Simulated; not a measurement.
# Ru3B2Ce, PBE: a self-consistent calculation at fixed positions

Program: an electronic-structure code (development build), plane waves with its own PAW datasets. The cell is strained, with displaced atoms. It was generated, and needn't be a real material.

## Input

Lengths are in Å, energies in eV and positions fractional. Keys for the starting density, mixing and convergence are left out.

```yaml
crystal:
  lattice:
    - [2.707519, 4.413386, -0.140436]
    - [-2.650311, 4.380357, -0.205052]
    - [0.034967, -0.107944, 3.102889]
  atoms:
    - { symbol: Ru, position: [0.499924, 0.482231, 0.459277] }
    - { symbol: Ru, position: [0.485874, 0.002428, 0.485369] }
    - { symbol: Ru, position: [0.007931, 0.501816, 0.486067] }
    - { symbol: B, position: [0.321423, 0.322327, 0.040505] }
    - { symbol: B, position: [0.668887, 0.670045, 0.987407] }
    - { symbol: Ce, position: [0.011891, 0.013079, 0.037045] }
kpoints:
  mp_grid: { grid: [4, 4, 6], shift: [0.0, 0.0, 0.0] }
magnetization:
  spin_polarized: true
scf:
  occupations: { method: fermi_dirac }
hamiltonian:
  pseudopotentials: { kind: paw }
  xc: pbe
basis:
  ecutwfc: 420
```

## Result

- Free energy: -24524.5870 eV per cell, -4087.4312 eV per atom (its zero depends on the PAW datasets)
- Energy extrapolated to zero smearing: -24524.5059 eV per cell
- Valence electrons: 66
- k-points at the start of the run: 52
- Spin: collinear, with every site's spin moment under 0.01 μB

Electrons near each atom are the smooth valence density's integral over a sphere (radii in Å: Ru 1.40, B 1.15, Ce 1.40). The spheres may overlap, only waves up to 11 Å⁻¹ are summed, and the values aren't ionic charges.

| Atom | Electrons |
|---|---|
| Ru 1 | 15.90 |
| Ru 2 | 15.88 |
| Ru 3 | 15.86 |
| B 4 | 3.64 |
| B 5 | 3.21 |
| Ce 6 | 9.67 |

Long-wave Fourier components of the smooth valence density, as its integral over the cell times exp(-iG·r), in electrons:

| h k l | d, Å | Re | Im |
|---|---|---|---|
| 1 0 0 | 4.601 | -6.96 | -2.45 |
| 0 1 0 | 4.544 | -6.90 | -2.17 |
| 1 1 0 | 4.388 | -7.52 | -0.07 |
| 0 0 1 | 3.096 | -21.8 | -5.80 |
| 1 -1 0 | 2.678 | -2.83 | -1.47 |
| 0 1 -1 | 2.631 | 11.2 | -0.73 |
| 1 1 -1 | 2.623 | 10.4 | -0.16 |
| 1 0 -1 | 2.590 | 10.9 | -0.57 |
| 2 1 0 | 2.583 | -3.08 | 0.70 |
| 1 2 0 | 2.552 | -2.91 | -3.52 |
| 1 0 1 | 2.547 | 9.56 | 2.33 |
| 0 1 1 | 2.491 | 9.09 | 1.99 |
| 1 1 1 | 2.445 | 10.1 | -2.37 |
| 2 0 0 | 2.300 | 22.7 | 0.16 |

This state isn't known to be the ground state. An open f shell has many self-consistent states, and a run often ends in a higher one.
